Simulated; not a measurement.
# Cu2NaPbF6, HSE06: a self-consistent calculation at fixed positions

Program: an electronic-structure code (development build), plane waves with its own PAW datasets. The cell is a known structure type with other elements put in, at an estimated volume. It was generated, and needn't be a real material.

## Input

Lengths are in Å, energies in eV and positions fractional. Keys for the starting density, mixing and convergence are left out.

```yaml
crystal:
  lattice:
    - [0.0, 3.857533, 3.857533]
    - [3.857533, 0.0, 3.857533]
    - [3.857533, 3.857533, 0.0]
  atoms:
    - { symbol: Cu, position: [0.25, 0.25, 0.25] }
    - { symbol: Cu, position: [0.75, 0.75, 0.75] }
    - { symbol: Na, position: [0.5, 0.5, 0.5] }
    - { symbol: Pb, position: [0.0, 0.0, 0.0] }
    - { symbol: F, position: [0.77, 0.23, 0.23] }
    - { symbol: F, position: [0.23, 0.77, 0.23] }
    - { symbol: F, position: [0.23, 0.77, 0.77] }
    - { symbol: F, position: [0.77, 0.23, 0.77] }
    - { symbol: F, position: [0.23, 0.23, 0.77] }
    - { symbol: F, position: [0.77, 0.77, 0.23] }
kpoints:
  mp_grid: { grid: [2, 2, 2], shift: [0, 0, 0] }
magnetization:
  spin_polarized: false
scf:
  occupations: { method: gaussian, width: 0.0492 }
hamiltonian:
  pseudopotentials: { kind: paw }
  xc: hse06
basis:
  ecutwfc: 420
```

## Result

The hybrid ran on the mesh above. Its free energy and density were then corrected to a 4×4×4 mesh, by adding the change that a PBE run showed between the two meshes.

- Free energy: -31481.7576 eV per cell, -3148.1758 eV per atom (its zero depends on the PAW datasets)
- Valence electrons: 103
- k-points at the start of the run: 3
- Spin: not polarised

Electrons near each atom are the smooth valence density's integral over a sphere (radii in Å: Cu 1.40, Na 1.40, Pb 1.40, F 0.96). The spheres may overlap, only waves up to 11 Å⁻¹ are summed, and the values aren't ionic charges.

| Atom | Electrons |
|---|---|
| Cu 1 | 17.99 |
| Cu 2 | 17.99 |
| Na 3 | 8.92 |
| Pb 4 | 15.25 |
| F 5 | 6.95 |
| F 6 | 6.95 |
| F 7 | 6.95 |
| F 8 | 6.95 |
| F 9 | 6.95 |
| F 10 | 6.95 |

Long-wave Fourier components of the smooth valence density, as its integral over the cell times exp(-iG·r), in electrons:

| h k l | d, Å | Re | Im |
|---|---|---|---|
| 0 0 1 | 4.454 | 7.09 | 0.00 |
| 0 1 0 | 4.454 | 7.09 | 0.00 |
| 1 0 0 | 4.454 | 7.09 | 0.00 |
| 1 1 1 | 4.454 | 7.09 | 0.00 |
| 0 1 1 | 3.857 | -3.00 | 0.00 |
| 1 0 1 | 3.857 | -3.00 | 0.00 |
| 1 1 0 | 3.857 | -3.00 | 0.00 |
| 0 1 -1 | 2.728 | 31.5 | 0.00 |
| 1 0 -1 | 2.728 | 31.5 | 0.00 |
| 1 1 2 | 2.728 | 31.5 | 0.00 |
| 1 2 1 | 2.728 | 31.5 | 0.00 |
| 1 -1 0 | 2.728 | 31.5 | 0.00 |
| 2 1 1 | 2.728 | 31.5 | 0.00 |
| 0 1 2 | 2.326 | -1.36 | 0.00 |

This state isn't known to be the ground state.
